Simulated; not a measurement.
# Li4Zn2Sn2Se8, r2SCAN: a self-consistent calculation at fixed positions

Program: an electronic-structure code (development build), plane waves with its own PAW datasets. The cell is a slab in vacuum. It was generated, and needn't be a real material.

## Input

Lengths are in Å, energies in eV and positions fractional. Keys for the starting density, mixing and convergence are left out.

```yaml
crystal:
  lattice:
    - [6.965008, 0.0, 0.0]
    - [-0.002183, 8.223598, 0.0]
    - [0.0, 0.0, 18.895171]
  atoms:
    - { symbol: Li, position: [0.15342, 0.376635, 0.225198] }
    - { symbol: Li, position: [0.865106, 0.867697, 0.058459] }
    - { symbol: Li, position: [0.656451, 0.067398, 0.248414] }
    - { symbol: Li, position: [0.299411, 0.609383, 0.078124] }
    - { symbol: Zn, position: [0.681666, 0.600958, 0.234777] }
    - { symbol: Zn, position: [0.310245, 0.163027, 0.060883] }
    - { symbol: Sn, position: [0.796604, 0.367371, 0.067877] }
    - { symbol: Sn, position: [0.181916, 0.863693, 0.234488] }
    - { symbol: Se, position: [0.783181, 0.337786, 0.276851] }
    - { symbol: Se, position: [0.159148, 0.876213, 0.099805] }
    - { symbol: Se, position: [0.34811, 0.619089, 0.273658] }
    - { symbol: Se, position: [0.627948, 0.134812, 0.11666] }
    - { symbol: Se, position: [0.824443, 0.859626, 0.289428] }
    - { symbol: Se, position: [0.164801, 0.364641, 0.107196] }
    - { symbol: Se, position: [0.710572, 0.601564, 0.111552] }
    - { symbol: Se, position: [0.281036, 0.116569, 0.276961] }
kpoints:
  mp_grid: { grid: [3, 3, 1], shift: [0.5, 0.0, 0.0] }
magnetization:
  spin_polarized: false
scf:
  occupations: { method: gaussian, width: 0.0148 }
  lower_state_search: "off"
hamiltonian:
  pseudopotentials: { kind: paw }
  xc: r2scan
basis:
  ecutwfc: 500
```

## Result

- Free energy: -63380.8453 eV per cell, -3961.3028 eV per atom (its zero depends on the PAW datasets)
- Energy extrapolated to zero smearing: -63380.8452 eV per cell
- Valence electrons: 192
- k-points at the start of the run: 5
- Spin: not polarised

Electrons near each atom are the smooth valence density's integral over a sphere (radii in Å: Li 1.40, Zn 1.40, Sn 1.40, Se 1.40). The spheres may overlap, only waves up to 11 Å⁻¹ are summed, and the values aren't ionic charges.

| Atom | Electrons |
|---|---|
| Li 1 | 2.92 |
| Li 2 | 2.74 |
| Li 3 | 3.03 |
| Li 4 | 2.75 |
| Zn 5 | 11.37 |
| Zn 6 | 11.35 |
| Sn 7 | 12.54 |
| Sn 8 | 12.38 |
| Se 9 | 14.92 |
| Se 10 | 15.19 |
| Se 11 | 15.10 |
| Se 12 | 15.11 |
| Se 13 | 15.00 |
| Se 14 | 15.34 |
| Se 15 | 15.41 |
| Se 16 | 15.10 |

Long-wave Fourier components of the smooth valence density, as the integral over the cell of the density times exp(-iG·r), in electrons:

| h k l | d, Å | Re | Im |
|---|---|---|---|
| 0 0 1 | 18.895 | 69.0 | -146 |
| 0 0 2 | 9.448 | -53.9 | -65.3 |
| 0 1 0 | 8.224 | -2.74 | -6.28 |
| 0 1 1 | 7.540 | -1.64 | -13.8 |
| 0 1 -1 | 7.540 | -8.34 | -16.3 |
| 1 0 0 | 6.965 | 1.01 | 0.93 |
| 1 0 1 | 6.535 | 3.70 | -1.31 |
| 1 0 -1 | 6.535 | 0.67 | -3.02 |
| 0 0 3 | 6.298 | 4.99 | -1.68 |
| 0 1 2 | 6.203 | -13.8 | -13.0 |
| 0 1 -2 | 6.203 | 10.5 | -27.0 |
| 1 0 2 | 5.606 | 2.05 | -3.30 |
| 1 0 -2 | 5.606 | 6.43 | -0.91 |
| 1 -1 0 | 5.316 | 4.30 | -32.4 |

This state isn't known to be the ground state.
